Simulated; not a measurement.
# In2HgSe4, a composed functional: a self-consistent calculation at fixed positions

Program: an electronic-structure code (development build), plane waves with its own PAW datasets. The cell is a known structure type with other elements put in, then strained and with its atoms displaced. It was generated, and needn't be a real material.

## Input

Lengths are in Å, energies in eV and positions fractional. Keys for the starting density, mixing and convergence are left out.

```yaml
crystal:
  lattice:
    - [0.014234, 5.659734, 0.003689]
    - [5.660768, 0.014234, 0.000617]
    - [2.836884, 2.833295, -5.649481]
  atoms:
    - { symbol: In, position: [0.747136, 0.256617, 0.507752] }
    - { symbol: Hg, position: [0.952608, 0.970293, 0.008977] }
    - { symbol: Se, position: [0.307428, 0.376227, 0.77162] }
    - { symbol: Se, position: [0.629324, 0.124095, 0.250645] }
    - { symbol: Se, position: [0.869559, 0.844306, 0.71516] }
    - { symbol: Se, position: [0.17289, 0.646152, 0.292271] }
    - { symbol: In, position: [0.480489, 0.465036, 0.035343] }
kpoints:
  mp_grid: { grid: [2, 2, 2], shift: [0, 0, 0] }
magnetization:
  spin_polarized: false
scf:
  occupations: { method: cold, width: 0.1491 }
hamiltonian:
  pseudopotentials: { kind: paw }
  xc:
    exchange: pbe
    correlation: pbe
    exx: { coeff: 0.269, omega: 0.325 }
basis:
  ecutwfc: 420
```

## Result

The hybrid ran on the mesh above. Its free energy and density were then corrected to a 4×4×3 mesh, by adding the change that a PBE run showed between the two meshes.

- Free energy: -46905.5681 eV per cell, -6700.7954 eV per atom (its zero depends on the PAW datasets)
- Valence electrons: 110
- k-points at the start of the run: 8
- Spin: not polarised

Electrons near each atom are the smooth valence density's integral over a sphere (radii in Å: In 1.40, Hg 1.40, Se 1.40). The spheres may overlap, only waves up to 11 Å⁻¹ are summed, and the values aren't ionic charges.

| Atom | Electrons |
|---|---|
| In 1 | 11.52 |
| Hg 2 | 18.76 |
| Se 3 | 15.09 |
| Se 4 | 15.43 |
| Se 5 | 15.15 |
| Se 6 | 15.02 |
| In 7 | 11.74 |

Long-wave Fourier components of the smooth valence density, as the integral over the cell of the density times exp(-iG·r), in electrons:

| h k l | d, Å | Re | Im |
|---|---|---|---|
| 0 0 1 | 5.652 | 12.0 | -2.74 |
| 1 0 0 | 5.063 | 6.92 | 8.80 |
| 0 1 0 | 5.062 | 5.15 | -6.38 |
| 0 1 1 | 5.061 | 5.55 | 1.88 |
| 1 0 1 | 5.058 | 2.41 | 1.56 |
| 1 1 1 | 4.013 | 12.4 | -9.45 |
| 1 -1 0 | 3.992 | 13.7 | 6.08 |
| 1 1 0 | 3.273 | 25.3 | 52.5 |
| 1 1 2 | 3.270 | 27.5 | -35.6 |
| 1 -1 -1 | 3.262 | 31.9 | -39.2 |
| 1 -1 1 | 3.260 | 30.2 | 42.7 |
| 1 0 -1 | 3.138 | 0.81 | -12.7 |
| 0 1 -1 | 3.137 | 5.41 | 5.28 |
| 0 1 2 | 3.136 | 5.75 | -13.7 |

This state isn't known to be the ground state.
